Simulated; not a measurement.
# ClC4H12, r2SCAN: a self-consistent calculation at fixed positions

Program: an electronic-structure code (development build), plane waves with its own PAW datasets. The system is an isolated atom, molecule or cluster in a periodic box.

## Input

Lengths are in Å, energies in eV and positions fractional. Keys for the starting density, mixing and convergence are left out.

```yaml
crystal:
  lattice:
    - [12.021799, 0.0, 0.0]
    - [0.0, 12.021799, 0.0]
    - [0.0, 0.0, 12.021799]
  atoms:
    - { symbol: Cl, position: [0.5, 0.5, 0.5] }
    - { symbol: C, position: [0.580496209, 0.580496209, 0.580496209] }
    - { symbol: H, position: [0.562829153, 0.562829153, 0.667654401] }
    - { symbol: H, position: [0.667654401, 0.562829153, 0.562829153] }
    - { symbol: H, position: [0.562829153, 0.667654401, 0.562829153] }
    - { symbol: C, position: [0.580496209, 0.419503791, 0.419503791] }
    - { symbol: H, position: [0.632712652, 0.367287348, 0.472112596] }
    - { symbol: H, position: [0.527887404, 0.367287348, 0.367287348] }
    - { symbol: H, position: [0.632712652, 0.472112596, 0.367287348] }
    - { symbol: C, position: [0.419503791, 0.580496209, 0.419503791] }
    - { symbol: H, position: [0.367287348, 0.632712652, 0.472112596] }
    - { symbol: H, position: [0.472112596, 0.632712652, 0.367287348] }
    - { symbol: H, position: [0.367287348, 0.527887404, 0.367287348] }
    - { symbol: C, position: [0.419503791, 0.419503791, 0.580496209] }
    - { symbol: H, position: [0.437170847, 0.437170847, 0.667654401] }
    - { symbol: H, position: [0.332345599, 0.437170847, 0.562829153] }
    - { symbol: H, position: [0.437170847, 0.332345599, 0.562829153] }
kpoints:
  mp_grid: { grid: [1, 1, 1], shift: [0.0, 0.0, 0.0] }
magnetization:
  spin_polarized: false
scf:
  occupations: { method: gaussian, width: 0.0664 }
  lower_state_search: "off"
hamiltonian:
  pseudopotentials: { kind: paw }
  xc: r2scan
basis:
  ecutwfc: 500
```

## Result

- Free energy: -2268.0045 eV per cell, -133.4120 eV per atom (its zero depends on the PAW datasets)
- Energy extrapolated to zero smearing: -2267.9745 eV per cell
- Valence electrons: 35
- k-points at the start of the run: 1
- Spin: not polarised

Electrons near each atom are the smooth valence density's integral over a sphere (radii in Å: Cl 1.28, C 1.06, H 0.66). The spheres may overlap, only waves up to 11 Å⁻¹ are summed, and the values aren't ionic charges.

| Atom | Electrons |
|---|---|
| Cl 1 | 7.89 |
| C 2 | 4.67 |
| H 3 | 0.87 |
| H 4 | 0.88 |
| H 5 | 0.88 |
| C 6 | 4.72 |
| H 7 | 0.87 |
| H 8 | 0.86 |
| H 9 | 0.86 |
| C 10 | 4.72 |
| H 11 | 0.87 |
| H 12 | 0.86 |
| H 13 | 0.86 |
| C 14 | 4.67 |
| H 15 | 0.87 |
| H 16 | 0.88 |
| H 17 | 0.88 |

Long-wave Fourier components of the smooth valence density, as its integral over the cell times exp(-iG·r), in electrons:

| h k l | d, Å | Re | Im |
|---|---|---|---|
| 0 0 1 | 12.022 | -29.0 | -0.12 |
| 0 1 0 | 12.022 | -29.1 | 0.00 |
| 1 0 0 | 12.022 | -29.1 | 0.00 |
| 0 1 1 | 8.501 | 24.2 | -0.05 |
| 0 1 -1 | 8.501 | 24.2 | 0.05 |
| 1 0 1 | 8.501 | 24.2 | -0.05 |
| 1 0 -1 | 8.501 | 24.2 | 0.05 |
| 1 1 0 | 8.501 | 24.5 | 0.00 |
| 1 -1 0 | 8.501 | 24.1 | 0.00 |
| 1 1 1 | 6.941 | -20.5 | -2.81 |
| 1 1 -1 | 6.941 | -20.5 | 2.81 |
| 1 -1 1 | 6.941 | -20.2 | 3.09 |
| 1 -1 -1 | 6.941 | -20.2 | -3.09 |
| 0 0 2 | 6.011 | 16.0 | 0.12 |

This state isn't known to be the ground state.
